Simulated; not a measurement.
# LaRu2Si2, r2SCAN: a self-consistent calculation at fixed positions

Program: an electronic-structure code (development build), plane waves with its own PAW datasets. The cell is strained, with displaced atoms. It was generated, and needn't be a real material.

## Input

Lengths are in Å, energies in eV and positions fractional. Keys for the starting density, mixing and convergence are left out.

```yaml
crystal:
  lattice:
    - [0.001263, 4.276556, -0.008977]
    - [4.304968, 0.001263, -0.020885]
    - [2.17774, 2.149494, -5.088908]
  atoms:
    - { symbol: La, position: [0.008038, 0.020362, 0.981607] }
    - { symbol: Ru, position: [0.752165, 0.254594, 0.498077] }
    - { symbol: Ru, position: [0.233872, 0.75523, 0.498937] }
    - { symbol: Si, position: [0.382483, 0.360782, 0.244118] }
    - { symbol: Si, position: [0.602432, 0.608521, 0.776065] }
kpoints:
  mp_grid: { grid: [5, 5, 4], shift: [0.0, 0.0, 0.5] }
magnetization:
  spin_polarized: false
scf:
  occupations: { method: fermi_dirac }
  lower_state_search: "off"
hamiltonian:
  pseudopotentials: { kind: paw }
  xc: r2scan
basis:
  ecutwfc: 500
```

## Result

- Free energy: -19327.9469 eV per cell, -3865.5894 eV per atom (its zero depends on the PAW datasets)
- Energy extrapolated to zero smearing: -19327.8867 eV per cell
- Valence electrons: 51
- k-points at the start of the run: 50
- Spin: not polarised

Electrons near each atom are the smooth valence density's integral over a sphere (radii in Å: La 1.40, Ru 1.40, Si 1.40). The spheres may overlap, only waves up to 11 Å⁻¹ are summed, and the values aren't ionic charges.

| Atom | Electrons |
|---|---|
| La 1 | 8.19 |
| Ru 2 | 15.16 |
| Ru 3 | 15.16 |
| Si 4 | 3.70 |
| Si 5 | 3.61 |

Long-wave Fourier components of the smooth valence density, as its integral over the cell times exp(-iG·r), in electrons:

| h k l | d, Å | Re | Im |
|---|---|---|---|
| 0 0 1 | 5.074 | -18.8 | 0.57 |
| 0 1 1 | 3.977 | 2.78 | -0.18 |
| 0 1 0 | 3.949 | 3.13 | -1.02 |
| 1 0 1 | 3.947 | 1.80 | 0.35 |
| 1 0 0 | 3.935 | 4.23 | -0.38 |
| 1 1 1 | 3.035 | -13.3 | -0.50 |
| 1 -1 0 | 3.033 | -13.2 | -1.28 |
| 0 1 2 | 2.672 | 4.10 | 0.30 |
| 1 0 2 | 2.658 | 4.87 | 0.55 |
| 1 0 -1 | 2.648 | 2.81 | -0.47 |
| 0 1 -1 | 2.647 | 3.89 | -0.61 |
| 1 1 2 | 2.616 | 19.9 | 0.68 |
| 1 -1 -1 | 2.608 | 19.9 | 1.00 |
| 1 -1 1 | 2.599 | 19.5 | 1.97 |

This state isn't known to be the ground state.
